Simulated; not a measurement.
# Ga4Cu2, PBE: a self-consistent calculation at fixed positions

Program: an electronic-structure code (development build), plane waves with its own PAW datasets. The cell is strained, with displaced atoms. It was generated, and needn't be a real material.

## Input

Lengths are in Å, energies in eV and positions fractional. Keys for the starting density, mixing and convergence are left out.

```yaml
crystal:
  lattice:
    - [5.633932, -0.164556, 0.125277]
    - [-0.082278, 2.946121, -0.016141]
    - [0.129239, -0.033303, 5.653858]
  atoms:
    - { symbol: Ga, position: [0.252382, 0.490017, 0.306271] }
    - { symbol: Ga, position: [0.748797, 0.520722, 0.307335] }
    - { symbol: Ga, position: [0.259316, 0.475741, 0.708437] }
    - { symbol: Ga, position: [0.752434, 0.47696, 0.690337] }
    - { symbol: Cu, position: [0.010901, 0.017021, 0.003081] }
    - { symbol: Cu, position: [0.495507, 0.997841, 0.012246] }
kpoints:
  mp_grid: { grid: [3, 6, 3], shift: [0.0, 0.0, 0.5] }
magnetization:
  spin_polarized: false
scf:
  occupations: { method: fermi_dirac }
  lower_state_search: "off"
hamiltonian:
  pseudopotentials: { kind: paw }
  xc: pbe
basis:
  ecutwfc: 420
```

## Result

- Free energy: -28382.1093 eV per cell, -4730.3515 eV per atom (its zero depends on the PAW datasets)
- Energy extrapolated to zero smearing: -28382.0843 eV per cell
- Valence electrons: 90
- k-points at the start of the run: 28
- Spin: not polarised

Electrons near each atom are the smooth valence density's integral over a sphere (radii in Å: Ga 1.40, Cu 1.40). The spheres may overlap, only waves up to 11 Å⁻¹ are summed, and the values aren't ionic charges.

| Atom | Electrons |
|---|---|
| Ga 1 | 12.18 |
| Ga 2 | 12.22 |
| Ga 3 | 12.18 |
| Ga 4 | 12.17 |
| Cu 5 | 18.60 |
| Cu 6 | 18.64 |

Long-wave Fourier components of the smooth valence density, as its integral over the cell times exp(-iG·r), in electrons:

| h k l | d, Å | Re | Im |
|---|---|---|---|
| 0 0 1 | 5.649 | 19.6 | -1.42 |
| 1 0 0 | 5.623 | -0.79 | -1.67 |
| 1 0 1 | 4.077 | 0.47 | -2.06 |
| 1 0 -1 | 3.899 | -0.08 | -3.44 |
| 0 1 0 | 2.942 | -6.86 | -3.42 |
| 0 0 2 | 2.825 | 0.98 | -1.59 |
| 2 0 0 | 2.811 | -6.83 | 0.28 |
| 1 -1 0 | 2.670 | 2.25 | 0.30 |
| 0 1 -1 | 2.620 | 35.2 | 0.70 |
| 0 1 1 | 2.600 | 40.8 | -2.10 |
| 1 0 2 | 2.571 | 1.93 | 1.47 |
| 2 0 1 | 2.563 | 36.6 | -2.88 |
| 1 1 0 | 2.548 | -1.31 | -2.83 |
| 1 0 -2 | 2.480 | -0.72 | -1.66 |

This state isn't known to be the ground state.
